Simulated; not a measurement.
# In4S4, a composed functional: a self-consistent calculation at fixed positions

Program: an electronic-structure code (development build), plane waves with its own PAW datasets. The cell matches entry 8100808 of the Crystallography Open Database, at 0.990 times its volume per atom.

## Input

Lengths are in Å, energies in eV and positions fractional. Keys for the starting density, mixing and convergence are left out.

```yaml
crystal:
  lattice:
    - [3.850158, 0.0, 0.0]
    - [0.0, 10.731008, 0.0]
    - [-0.059013, 0.0, 3.842135]
  atoms:
    - { symbol: In, position: [0.055, 0.1191, 0.962] }
    - { symbol: In, position: [0.445, 0.6191, 0.538] }
    - { symbol: In, position: [0.945, 0.8809, 0.038] }
    - { symbol: In, position: [0.555, 0.3809, 0.462] }
    - { symbol: S, position: [0.019, 0.359, 0.999] }
    - { symbol: S, position: [0.481, 0.859, 0.501] }
    - { symbol: S, position: [0.981, 0.641, 0.001] }
    - { symbol: S, position: [0.519, 0.141, 0.499] }
kpoints:
  mp_grid: { grid: [3, 1, 3], shift: [0, 0, 0] }
magnetization:
  spin_polarized: false
scf:
  occupations: { method: fermi_dirac }
hamiltonian:
  pseudopotentials: { kind: paw }
  xc:
    exchange: pbe
    correlation: pbe
    exx: [{ coeff: 0.205, omega: 0.587 }, { coeff: 0.044 }]
basis:
  ecutwfc: 420
```

## Result

The hybrid ran on the mesh above. Its free energy and density were then corrected to a 5×2×5 mesh, by adding the change that a PBE run showed between the two meshes.

- Free energy: -26016.3203 eV per cell, -3252.0400 eV per atom (its zero depends on the PAW datasets)
- Valence electrons: 76
- k-points at the start of the run: 5
- Spin: not polarised

Electrons near each atom are the smooth valence density's integral over a sphere (radii in Å: In 1.40, S 1.32). The spheres may overlap, only waves up to 11 Å⁻¹ are summed, and the values aren't ionic charges.

| Atom | Electrons |
|---|---|
| In 1 | 11.52 |
| In 2 | 11.52 |
| In 3 | 11.52 |
| In 4 | 11.52 |
| S 5 | 5.40 |
| S 6 | 5.40 |
| S 7 | 5.40 |
| S 8 | 5.40 |

Long-wave Fourier components of the smooth valence density, as its integral over the cell times exp(-iG·r), in electrons:

| h k l | d, Å | Re | Im |
|---|---|---|---|
| 0 2 0 | 5.365 | -0.48 | 0.00 |
| 1 1 0 | 3.624 | 15.4 | 0.00 |
| 1 -1 0 | 3.624 | 15.4 | 0.00 |
| 0 1 1 | 3.617 | 16.1 | 0.00 |
| 0 1 -1 | 3.617 | 16.1 | 0.00 |
| 1 2 0 | 3.128 | -9.21 | 0.00 |
| 1 -2 0 | 3.128 | 9.21 | 0.00 |
| 0 2 1 | 3.124 | 7.29 | 0.00 |
| 0 2 -1 | 3.124 | -7.29 | 0.00 |
| 1 0 -1 | 2.741 | 32.2 | 0.00 |
| 1 0 1 | 2.699 | 36.0 | 0.00 |
| 0 4 0 | 2.683 | -34.4 | 0.00 |
| 1 1 -1 | 2.655 | -10.9 | 0.00 |
| 1 -1 -1 | 2.655 | 10.9 | 0.00 |

This state isn't known to be the ground state.
